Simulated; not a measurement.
# Rb2Zn2S2, a composed functional: a self-consistent calculation at fixed positions

Program: an electronic-structure code (development build), plane waves with its own PAW datasets. The cell is a known structure type with other elements put in, then strained and with its atoms displaced. It was generated, and needn't be a real material.

## Input

Lengths are in Å, energies in eV and positions fractional. Keys for the starting density, mixing and convergence are left out.

```yaml
crystal:
  lattice:
    - [3.31299, 4.00954, 0.001784]
    - [3.241805, -3.951331, 0.029011]
    - [-0.030595, 0.02212, -6.386116]
  atoms:
    - { symbol: Rb, position: [0.393201, 0.650641, 0.746233] }
    - { symbol: Rb, position: [0.587604, 0.376566, 0.253792] }
    - { symbol: Zn, position: [0.990309, 0.003291, 0.001027] }
    - { symbol: Zn, position: [0.999579, 0.997784, 0.516076] }
    - { symbol: S, position: [0.784349, 0.210227, 0.777872] }
    - { symbol: S, position: [0.205148, 0.841263, 0.266934] }
kpoints:
  mp_grid: { grid: [2, 2, 2], shift: [0, 0, 0] }
magnetization:
  spin_polarized: false
scf:
  occupations: { method: fermi_dirac }
hamiltonian:
  pseudopotentials: { kind: paw }
  xc:
    exchange: pbe
    correlation: pbe
    exx: { coeff: 0.334, omega: 0.235 }
basis:
  ecutwfc: 420
```

## Result

The hybrid ran on the mesh above. Its free energy and density were then corrected to a 4×4×3 mesh, by adding the change that a PBE run showed between the two meshes.

- Free energy: -14986.2497 eV per cell, -2497.7083 eV per atom (its zero depends on the PAW datasets)
- Valence electrons: 54
- k-points at the start of the run: 8
- Spin: not polarised

Electrons near each atom are the smooth valence density's integral over a sphere (radii in Å: Rb 1.40, Zn 1.40, S 1.32). The spheres may overlap, only waves up to 11 Å⁻¹ are summed, and the values aren't ionic charges.

| Atom | Electrons |
|---|---|
| Rb 1 | 7.49 |
| Rb 2 | 7.49 |
| Zn 3 | 11.33 |
| Zn 4 | 11.32 |
| S 5 | 5.39 |
| S 6 | 5.42 |

Long-wave Fourier components of the smooth valence density, as its integral over the cell times exp(-iG·r), in electrons:

| h k l | d, Å | Re | Im |
|---|---|---|---|
| 0 0 1 | 6.386 | 0.07 | 1.10 |
| 1 0 0 | 5.104 | 12.3 | 0.13 |
| 0 1 0 | 5.016 | 15.9 | 0.17 |
| 1 0 -1 | 3.993 | 1.26 | 0.52 |
| 1 0 1 | 3.981 | -0.73 | 2.73 |
| 1 -1 0 | 3.980 | 14.1 | -0.49 |
| 0 1 -1 | 3.967 | 1.66 | -1.84 |
| 0 1 1 | 3.922 | -1.37 | -0.88 |
| 1 -1 1 | 3.388 | -13.5 | 0.06 |
| 1 -1 -1 | 3.367 | 12.8 | 2.56 |
| 1 1 0 | 3.277 | 32.6 | -0.48 |
| 0 0 2 | 3.193 | 2.19 | -0.10 |
| 1 1 -1 | 2.927 | -1.14 | -0.57 |
| 1 1 1 | 2.904 | 1.20 | 1.13 |

This state isn't known to be the ground state.
